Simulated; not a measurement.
# Re2Cs2, a composed functional: a self-consistent calculation at fixed positions

Program: an electronic-structure code (development build), plane waves with its own PAW datasets. The cell is a known structure type with other elements put in, at an estimated volume. It was generated, and needn't be a real material.

## Input

Lengths are in Å, energies in eV and positions fractional. Keys for the starting density, mixing and convergence are left out.

```yaml
crystal:
  lattice:
    - [5.072902, 0.0, 0.0]
    - [0.0, 5.072902, 0.0]
    - [0.0, 0.0, 4.95086]
  atoms:
    - { symbol: Re, position: [0.0, 0.0, 0.0] }
    - { symbol: Re, position: [0.5, 0.5, 0.0] }
    - { symbol: Cs, position: [0.0, 0.5, 0.3918] }
    - { symbol: Cs, position: [0.5, 0.0, 0.6082] }
kpoints:
  mp_grid: { grid: [4, 4, 4], shift: [0.0, 0.0, 0.5] }
magnetization:
  spin_polarized: false
scf:
  occupations: { method: fermi_dirac }
  lower_state_search: "off"
hamiltonian:
  pseudopotentials: { kind: paw }
  xc: { exchange: { pbe: 0.81, rpbe: 0.19 }, correlation: lyp }
basis:
  ecutwfc: 420
```

## Result

- Free energy: -33038.4441 eV per cell, -8259.6110 eV per atom (its zero depends on the PAW datasets)
- Energy extrapolated to zero smearing: -33038.2295 eV per cell
- Valence electrons: 48
- k-points at the start of the run: 12
- Spin: not polarised

Electrons near each atom are the smooth valence density's integral over a sphere (radii in Å: Re 1.40, Cs 1.40). The spheres may overlap, only waves up to 11 Å⁻¹ are summed, and the values aren't ionic charges.

| Atom | Electrons |
|---|---|
| Re 1 | 13.19 |
| Re 2 | 13.19 |
| Cs 3 | 6.77 |
| Cs 4 | 6.77 |

Long-wave Fourier components of the smooth valence density, as its integral over the cell times exp(-iG·r), in electrons:

| h k l | d, Å | Re | Im |
|---|---|---|---|
| 0 0 1 | 4.951 | 14.7 | 0.00 |
| 1 1 0 | 3.587 | 11.3 | 0.00 |
| 1 -1 0 | 3.587 | 11.3 | 0.00 |
| 0 1 1 | 3.543 | 0.00 | 4.88 |
| 0 1 -1 | 3.543 | 0.00 | -4.88 |
| 1 0 1 | 3.543 | 0.00 | -4.88 |
| 1 0 -1 | 3.543 | 0.00 | 4.88 |
| 1 1 1 | 2.905 | 20.1 | 0.00 |
| 1 1 -1 | 2.905 | 20.1 | 0.00 |
| 1 -1 1 | 2.905 | 20.1 | 0.00 |
| 1 -1 -1 | 2.905 | 20.1 | 0.00 |
| 0 2 0 | 2.537 | 17.4 | 0.00 |
| 2 0 0 | 2.537 | 17.4 | 0.00 |
| 0 0 2 | 2.475 | 13.5 | 0.00 |

This state isn't known to be the ground state.
